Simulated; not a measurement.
# Be6Cs4Sn2, r2SCAN: a self-consistent calculation at fixed positions

Program: an electronic-structure code (development build), plane waves with its own PAW datasets. The cell is a known structure type with other elements put in, at an estimated volume. It was generated, and needn't be a real material.

## Input

Lengths are in Å, energies in eV and positions fractional. Keys for the starting density, mixing and convergence are left out.

```yaml
crystal:
  lattice:
    - [0.0, 6.810905, 0.0]
    - [6.669619, -3.405453, 0.0]
    - [1.615694, 3.405453, -8.242043]
  atoms:
    - { symbol: Be, position: [0.9242, 0.1219, 0.2735] }
    - { symbol: Be, position: [0.0758, 0.8781, 0.7265] }
    - { symbol: Be, position: [0.2547, 0.5, 0.5] }
    - { symbol: Be, position: [0.7453, 0.5, 0.5] }
    - { symbol: Cs, position: [0.2186, 0.3031, 0.8659] }
    - { symbol: Cs, position: [0.7814, 0.6969, 0.1341] }
    - { symbol: Sn, position: [0.0671, 0.4465, 0.3123] }
    - { symbol: Sn, position: [0.9329, 0.5535, 0.6877] }
    - { symbol: Cs, position: [0.6264, 0.9348, 0.682] }
    - { symbol: Cs, position: [0.3736, 0.0652, 0.318] }
    - { symbol: Be, position: [0.3019, 0.6898, 0.086] }
    - { symbol: Be, position: [0.6981, 0.3102, 0.914] }
kpoints:
  mp_grid: { grid: [3, 3, 3], shift: [0.0, 0.5, 0.0] }
magnetization:
  spin_polarized: false
scf:
  occupations: { method: fermi_dirac }
  lower_state_search: "off"
hamiltonian:
  pseudopotentials: { kind: paw }
  xc: r2scan
basis:
  ecutwfc: 500
```

## Result

- Free energy: -35368.7092 eV per cell, -2947.3924 eV per atom (its zero depends on the PAW datasets)
- Energy extrapolated to zero smearing: -35368.6113 eV per cell
- Valence electrons: 76
- k-points at the start of the run: 10
- Spin: not polarised

Electrons near each atom are the smooth valence density's integral over a sphere (radii in Å: Be 1.31, Cs 1.40, Sn 1.40). The spheres may overlap, only waves up to 11 Å⁻¹ are summed, and the values aren't ionic charges.

| Atom | Electrons |
|---|---|
| Be 1 | 1.54 |
| Be 2 | 1.54 |
| Be 3 | 1.52 |
| Be 4 | 1.52 |
| Cs 5 | 6.71 |
| Cs 6 | 6.71 |
| Sn 7 | 12.61 |
| Sn 8 | 12.61 |
| Cs 9 | 6.70 |
| Cs 10 | 6.70 |
| Be 11 | 1.50 |
| Be 12 | 1.50 |

Long-wave Fourier components of the smooth valence density, as its integral over the cell times exp(-iG·r), in electrons:

| h k l | d, Å | Re | Im |
|---|---|---|---|
| 0 0 1 | 8.242 | -7.03 | 0.00 |
| 0 1 0 | 6.545 | -17.1 | 0.00 |
| 1 0 1 | 5.843 | -11.9 | 0.00 |
| 1 -1 0 | 5.843 | -11.9 | 0.00 |
| 0 1 1 | 5.686 | -0.79 | 0.00 |
| 1 -1 1 | 5.517 | 16.5 | 0.00 |
| 1 0 0 | 5.517 | 16.5 | 0.00 |
| 0 1 -1 | 4.704 | 6.31 | 0.00 |
| 1 0 2 | 4.258 | 7.55 | 0.00 |
| 1 -1 -1 | 4.258 | 7.55 | 0.00 |
| 0 0 2 | 4.121 | -21.0 | 0.00 |
| 1 -1 2 | 3.897 | 2.95 | 0.00 |
| 1 0 -1 | 3.897 | 2.95 | 0.00 |
| 0 1 2 | 3.836 | 22.2 | 0.00 |

This state isn't known to be the ground state.
